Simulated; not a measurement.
# Ba2Ti2O6, r2SCAN +U: a self-consistent calculation at fixed positions

Program: an electronic-structure code (development build), plane waves with its own PAW datasets. The cell matches entry 9014273 of the Crystallography Open Database, at 1.005 times its volume per atom.

## Input

Lengths are in Å, energies in eV and positions fractional. Keys for the starting density, mixing and convergence are left out.

```yaml
crystal:
  lattice:
    - [3.99272901, 3.99272901, 0.0]
    - [3.99272901, -3.99272901, 0.0]
    - [0.0, 0.0, 4.03279654]
  atoms:
    - { symbol: Ba, position: [0.0, 0.0, 0.0] }
    - { symbol: Ba, position: [0.5, 0.5, 0.0] }
    - { symbol: Ti, position: [0.0, 0.5, 0.265] }
    - { symbol: Ti, position: [0.5, 0.0, 0.265] }
    - { symbol: O, position: [0.0, 0.5, 0.977] }
    - { symbol: O, position: [0.5, 0.0, 0.977] }
    - { symbol: O, position: [0.25, 0.25, 0.236] }
    - { symbol: O, position: [0.75, 0.75, 0.236] }
    - { symbol: O, position: [0.25, 0.75, 0.236] }
    - { symbol: O, position: [0.75, 0.25, 0.236] }
kpoints:
  mp_grid: { grid: [3, 3, 5], shift: [0.5, 0.5, 0.5] }
magnetization:
  spin_polarized: true
scf:
  occupations: { method: fermi_dirac }
hamiltonian:
  pseudopotentials: { kind: paw }
  xc: r2scan
  hubbard:
    projectors: all-electron-ortho-atomic
    sites: [{ species: Ti, l: d, u_eff: 2.05 }]
basis:
  ecutwfc: 500
```

## Result

- Free energy: -20328.3835 eV per cell, -2032.8383 eV per atom (its zero depends on the PAW datasets)
- Energy extrapolated to zero smearing: -20328.3835 eV per cell
- Valence electrons: 80
- k-points at the start of the run: 9
- Spin: collinear, with every site's spin moment under 0.01 μB

Electrons near each atom are the smooth valence density's integral over a sphere (radii in Å: Ba 1.40, Ti 1.40, O 0.95). The spheres may overlap, only waves up to 11 Å⁻¹ are summed, and the values aren't ionic charges.

| Atom | Electrons |
|---|---|
| Ba 1 | 7.96 |
| Ba 2 | 7.96 |
| Ti 3 | 15.40 |
| Ti 4 | 15.40 |
| O 5 | 7.36 |
| O 6 | 7.36 |
| O 7 | 5.93 |
| O 8 | 5.93 |
| O 9 | 5.93 |
| O 10 | 5.93 |

Long-wave Fourier components of the smooth valence density, as its integral over the cell times exp(-iG·r), in electrons:

| h k l | d, Å | Re | Im |
|---|---|---|---|
| 0 0 1 | 4.033 | 21.0 | -37.1 |
| 1 -1 0 | 3.993 | -17.0 | 0.00 |
| 1 1 0 | 3.993 | -17.0 | 0.00 |
| 1 1 1 | 2.837 | -0.78 | 13.0 |
| 1 1 -1 | 2.837 | -0.78 | -13.0 |
| 1 -1 1 | 2.837 | -0.78 | 13.0 |
| 1 -1 -1 | 2.837 | -0.78 | -13.0 |
| 0 2 0 | 2.823 | 11.2 | 0.00 |
| 2 0 0 | 2.823 | 11.2 | 0.00 |
| 0 2 1 | 2.313 | 8.39 | 4.19 |
| 0 2 -1 | 2.313 | 8.39 | -4.19 |
| 2 0 1 | 2.313 | 8.39 | 4.19 |
| 2 0 -1 | 2.313 | 8.39 | -4.19 |
| 0 0 2 | 2.016 | -13.8 | 1.88 |

This state isn't known to be the ground state.
